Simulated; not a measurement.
# Zr3GeO8, PBEsol with spin-orbit coupling: a self-consistent calculation at fixed positions

Program: an electronic-structure code (development build), plane waves with its own PAW datasets. The cell matches entry 1001196 of the Crystallography Open Database, at 1.020 times its volume per atom.

## Input

Lengths are in Å, energies in eV and positions fractional. Keys for the starting density, mixing and convergence are left out.

```yaml
crystal:
  lattice:
    - [0.0, 5.037847, 0.0]
    - [5.037847, 0.0, 0.0]
    - [2.518924, 2.518924, -5.260298]
  atoms:
    - { symbol: Zr, position: [0.5, 0.5, 0.0] }
    - { symbol: Zr, position: [0.75, 0.25, 0.5] }
    - { symbol: Zr, position: [0.25, 0.75, 0.5] }
    - { symbol: Ge, position: [0.0, 0.0, 0.0] }
    - { symbol: O, position: [0.5414, 0.5414, 0.318] }
    - { symbol: O, position: [0.4586, 0.8594, 0.682] }
    - { symbol: O, position: [0.1406, 0.1406, 0.318] }
    - { symbol: O, position: [0.8594, 0.4586, 0.682] }
    - { symbol: O, position: [0.3074, 0.3074, 0.8192] }
    - { symbol: O, position: [0.6926, 0.1266, 0.1808] }
    - { symbol: O, position: [0.8734, 0.8734, 0.8192] }
    - { symbol: O, position: [0.1266, 0.6926, 0.1808] }
kpoints:
  mp_grid: { grid: [4, 4, 4], shift: [0.0, 0.0, 0.0] }
magnetization:
  noncollinear: true
  spin_orbit: true
scf:
  occupations: { method: fermi_dirac }
hamiltonian:
  pseudopotentials: { kind: paw_fr }
  xc: pbesol
basis:
  ecutwfc: 420
```

## Result

- Free energy: -21145.1876 eV per cell, -1762.0990 eV per atom (its zero depends on the PAW datasets)
- Energy extrapolated to zero smearing: -21145.1876 eV per cell
- Valence electrons: 98
- k-points at the start of the run: 13
- Spin: spinor wavefunctions, with every site's spin moment under 0.01 μB

Electrons near each atom are the smooth valence density's integral over a sphere (radii in Å: Zr 1.40, Ge 1.40, O 0.95). The spheres may overlap, only waves up to 11 Å⁻¹ are summed, and the values aren't ionic charges.

| Atom | Electrons |
|---|---|
| Zr 1 | 10.11 |
| Zr 2 | 10.32 |
| Zr 3 | 10.32 |
| Ge 4 | 14.35 |
| O 5 | 5.79 |
| O 6 | 5.79 |
| O 7 | 5.79 |
| O 8 | 5.79 |
| O 9 | 5.73 |
| O 10 | 5.73 |
| O 11 | 5.73 |
| O 12 | 5.73 |

Long-wave Fourier components of the smooth valence density, as its integral over the cell times exp(-iG·r), in electrons:

| h k l | d, Å | Re | Im |
|---|---|---|---|
| 0 0 1 | 5.260 | 2.93 | 0.00 |
| 0 1 0 | 4.544 | 3.22 | 0.00 |
| 0 1 1 | 4.544 | 3.22 | 0.00 |
| 1 0 0 | 4.544 | 3.22 | 0.00 |
| 1 0 1 | 4.544 | 3.22 | 0.00 |
| 1 -1 0 | 3.562 | 6.08 | 0.00 |
| 1 1 1 | 3.562 | 6.08 | 0.00 |
| 1 1 0 | 2.950 | 26.2 | 0.67 |
| 1 1 2 | 2.950 | 26.2 | -0.67 |
| 1 -1 1 | 2.950 | 26.2 | 0.67 |
| 1 -1 -1 | 2.950 | 26.2 | -0.67 |
| 0 1 -1 | 2.878 | 8.59 | 0.00 |
| 1 0 -1 | 2.878 | 8.59 | 0.00 |
| 0 1 2 | 2.878 | 8.59 | 0.00 |

This state isn't known to be the ground state.
